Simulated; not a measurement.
# Sb2P2O8, r2SCAN: a self-consistent calculation at fixed positions

Program: an electronic-structure code (development build), plane waves with its own PAW datasets. The cell is a known structure type with other elements put in, at an estimated volume, with no exact symmetry. It was generated, and needn't be a real material.

## Input

Lengths are in Å, energies in eV and positions fractional. Keys for the starting density, mixing and convergence are left out.

```yaml
crystal:
  lattice:
    - [4.78366759, 0.09130115, 0.1838138]
    - [0.1320869, 6.93748871, -0.18301074]
    - [-0.33030824, -0.13102572, 4.44684688]
  atoms:
    - { symbol: Sb, position: [0.147488, 0.988975, 0.209132] }
    - { symbol: Sb, position: [0.878645, 0.493269, 0.808813] }
    - { symbol: P, position: [0.323697, 0.499292, 0.342888] }
    - { symbol: P, position: [0.755203, 0.000373, 0.694682] }
    - { symbol: O, position: [0.232412, 0.338397, 0.131224] }
    - { symbol: O, position: [0.792591, 0.819289, 0.854791] }
    - { symbol: O, position: [0.145628, 0.652359, 0.248742] }
    - { symbol: O, position: [0.918398, 0.151627, 0.748198] }
    - { symbol: O, position: [0.599466, 0.575153, 0.257263] }
    - { symbol: O, position: [0.406566, 0.103829, 0.747109] }
    - { symbol: O, position: [0.330825, 0.464553, 0.66994] }
    - { symbol: O, position: [0.709744, 0.904963, 0.346042] }
kpoints:
  mp_grid: { grid: [4, 3, 4], shift: [0.0, 0.5, 0.0] }
magnetization:
  spin_polarized: false
scf:
  occupations: { method: fermi_dirac }
  lower_state_search: "off"
hamiltonian:
  pseudopotentials: { kind: paw }
  xc: r2scan
basis:
  ecutwfc: 500
```

## Result

- Free energy: -19059.6396 eV per cell, -1588.3033 eV per atom (its zero depends on the PAW datasets)
- Energy extrapolated to zero smearing: -19059.6396 eV per cell
- Valence electrons: 88
- k-points at the start of the run: 26
- Spin: not polarised

Electrons near each atom are the smooth valence density's integral over a sphere (radii in Å: Sb 1.40, P 1.39, O 0.95). The spheres may overlap, only waves up to 11 Å⁻¹ are summed, and the values aren't ionic charges.

| Atom | Electrons |
|---|---|
| Sb 1 | 12.61 |
| Sb 2 | 12.61 |
| P 3 | 11.30 |
| P 4 | 9.82 |
| O 5 | 5.97 |
| O 6 | 5.98 |
| O 7 | 6.09 |
| O 8 | 6.16 |
| O 9 | 5.92 |
| O 10 | 5.61 |
| O 11 | 5.96 |
| O 12 | 5.76 |

Long-wave Fourier components of the smooth valence density, as the integral over the cell of the density times exp(-iG·r), in electrons:

| h k l | d, Å | Re | Im |
|---|---|---|---|
| 0 1 0 | 6.926 | -2.01 | 1.76 |
| 1 0 0 | 4.782 | 10.9 | -2.13 |
| 0 0 1 | 4.451 | 5.22 | 0.38 |
| 1 1 0 | 4.001 | -6.99 | 1.58 |
| 1 -1 0 | 3.872 | 12.1 | 0.80 |
| 0 1 -1 | 3.843 | -12.4 | 3.74 |
| 0 1 1 | 3.653 | 10.2 | -6.01 |
| 0 2 0 | 3.463 | 25.1 | -1.05 |
| 1 0 -1 | 3.315 | 24.2 | -2.77 |
| 1 0 1 | 3.204 | -9.09 | 1.68 |
| 1 1 -1 | 3.070 | -3.65 | 5.66 |
| 1 -1 1 | 2.926 | -0.06 | -16.3 |
| 1 -1 -1 | 2.916 | 2.14 | 3.03 |
| 1 1 1 | 2.889 | -5.56 | -16.3 |

This state isn't known to be the ground state.
